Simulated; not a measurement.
# Mg2In2, PBE: a self-consistent calculation at fixed positions

Program: an electronic-structure code (development build), plane waves with its own PAW datasets. The cell is strained, with displaced atoms. It was generated, and needn't be a real material.

## Input

Lengths are in Å, energies in eV and positions fractional. Keys for the starting density, mixing and convergence are left out.

```yaml
crystal:
  lattice:
    - [4.519585, 0.074018, -0.068273]
    - [0.074018, 4.530992, 0.009936]
    - [-0.065471, 0.009528, 4.514753]
  atoms:
    - { symbol: Mg, position: [0.983355, 0.46553, 0.428285] }
    - { symbol: Mg, position: [0.485686, 0.041469, 0.479978] }
    - { symbol: In, position: [0.990761, 0.995262, 0.064642] }
    - { symbol: In, position: [0.471074, 0.520765, 0.09971] }
kpoints:
  mp_grid: { grid: [4, 4, 4], shift: [0.0, 0.0, 0.0] }
magnetization:
  spin_polarized: false
scf:
  occupations: { method: fermi_dirac }
  lower_state_search: "off"
hamiltonian:
  pseudopotentials: { kind: paw }
  xc: pbe
basis:
  ecutwfc: 420
```

## Result

- Free energy: -15042.4252 eV per cell, -3760.6063 eV per atom (its zero depends on the PAW datasets)
- Energy extrapolated to zero smearing: -15042.3883 eV per cell
- Valence electrons: 46
- k-points at the start of the run: 36
- Spin: not polarised

Electrons near each atom are the smooth valence density's integral over a sphere (radii in Å: Mg 1.40, In 1.40). The spheres may overlap, only waves up to 11 Å⁻¹ are summed, and the values aren't ionic charges.

| Atom | Electrons |
|---|---|
| Mg 1 | 9.03 |
| Mg 2 | 8.93 |
| In 3 | 11.53 |
| In 4 | 11.58 |

Long-wave Fourier components of the smooth valence density, as the integral over the cell of the density times exp(-iG·r), in electrons:

| h k l | d, Å | Re | Im |
|---|---|---|---|
| 0 1 0 | 4.529 | -0.02 | -2.35 |
| 1 0 0 | 4.516 | 0.14 | -1.10 |
| 0 0 1 | 4.513 | 1.58 | -14.5 |
| 1 1 0 | 3.252 | 2.03 | 0.05 |
| 1 0 -1 | 3.241 | 2.09 | 0.01 |
| 0 1 1 | 3.205 | 0.09 | 8.06 |
| 0 1 -1 | 3.189 | 0.59 | 0.64 |
| 1 -1 0 | 3.147 | 1.49 | 0.98 |
| 1 0 1 | 3.146 | 1.23 | -1.55 |
| 1 1 -1 | 2.661 | 24.1 | 4.54 |
| 1 1 1 | 2.616 | 23.1 | -1.30 |
| 1 -1 -1 | 2.611 | 21.8 | 6.00 |
| 1 -1 1 | 2.553 | 24.0 | 0.83 |
| 0 2 0 | 2.265 | 21.8 | -1.58 |

This state isn't known to be the ground state.
